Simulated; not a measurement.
# Cs3CrF6, r2SCAN: a self-consistent calculation at fixed positions

Program: an electronic-structure code (development build), plane waves with its own PAW datasets. The cell is a known structure type with other elements put in, then strained and with its atoms displaced. It was generated, and needn't be a real material.

## Input

Lengths are in Å, energies in eV and positions fractional. Keys for the starting density, mixing and convergence are left out.

```yaml
crystal:
  lattice:
    - [-0.013223, 4.426785, 4.418332]
    - [4.400041, -0.016209, 4.421317]
    - [4.397036, 4.426766, -0.013204]
  atoms:
    - { symbol: Cs, position: [0.515753, 0.484546, 0.507716] }
    - { symbol: Cr, position: [0.996027, 0.019682, 0.987924] }
    - { symbol: F, position: [0.790311, 0.218171, 0.216084] }
    - { symbol: F, position: [0.214138, 0.774292, 0.225548] }
    - { symbol: F, position: [0.209143, 0.775299, 0.805247] }
    - { symbol: F, position: [0.793614, 0.192065, 0.800412] }
    - { symbol: F, position: [0.213233, 0.207138, 0.788655] }
    - { symbol: F, position: [0.782253, 0.781208, 0.219091] }
    - { symbol: Cs, position: [0.238671, 0.257603, 0.257948] }
    - { symbol: Cs, position: [0.754243, 0.755704, 0.752709] }
kpoints:
  mp_grid: { grid: [4, 4, 4], shift: [0.5, 0.5, 0.0] }
magnetization:
  spin_polarized: false
scf:
  occupations: { method: fermi_dirac }
  lower_state_search: "off"
hamiltonian:
  pseudopotentials: { kind: paw }
  xc: r2scan
basis:
  ecutwfc: 500
```

## Result

- Free energy: -25308.2586 eV per cell, -2530.8259 eV per atom (its zero depends on the PAW datasets)
- Energy extrapolated to zero smearing: -25308.0553 eV per cell
- Valence electrons: 83
- k-points at the start of the run: 32
- Spin: not polarised

Electrons near each atom are the smooth valence density's integral over a sphere (radii in Å: Cs 1.40, Cr 1.40, F 0.96). The spheres may overlap, only waves up to 11 Å⁻¹ are summed, and the values aren't ionic charges.

| Atom | Electrons |
|---|---|
| Cs 1 | 6.87 |
| Cr 2 | 14.92 |
| F 3 | 6.78 |
| F 4 | 6.74 |
| F 5 | 6.77 |
| F 6 | 6.83 |
| F 7 | 6.80 |
| F 8 | 6.76 |
| Cs 9 | 6.70 |
| Cs 10 | 6.70 |

Long-wave Fourier components of the smooth valence density, as its integral over the cell times exp(-iG·r), in electrons:

| h k l | d, Å | Re | Im |
|---|---|---|---|
| 0 1 0 | 5.115 | 14.3 | -1.38 |
| 1 0 0 | 5.110 | 15.7 | 0.82 |
| 0 0 1 | 5.110 | 15.0 | 0.52 |
| 1 1 1 | 5.090 | 14.0 | 0.00 |
| 1 0 1 | 4.435 | 20.2 | 0.66 |
| 1 1 0 | 4.426 | 19.9 | -0.15 |
| 0 1 1 | 4.405 | 20.1 | 1.50 |
| 0 1 -1 | 3.139 | 10.3 | -2.91 |
| 1 -1 0 | 3.131 | 10.3 | 2.38 |
| 2 1 1 | 3.127 | 10.2 | -1.32 |
| 1 0 -1 | 3.126 | 10.5 | -0.69 |
| 1 1 2 | 3.120 | 10.4 | 1.57 |
| 1 2 1 | 3.119 | 9.69 | -1.02 |
| 1 -1 1 | 2.677 | 3.43 | 3.75 |

This state isn't known to be the ground state.
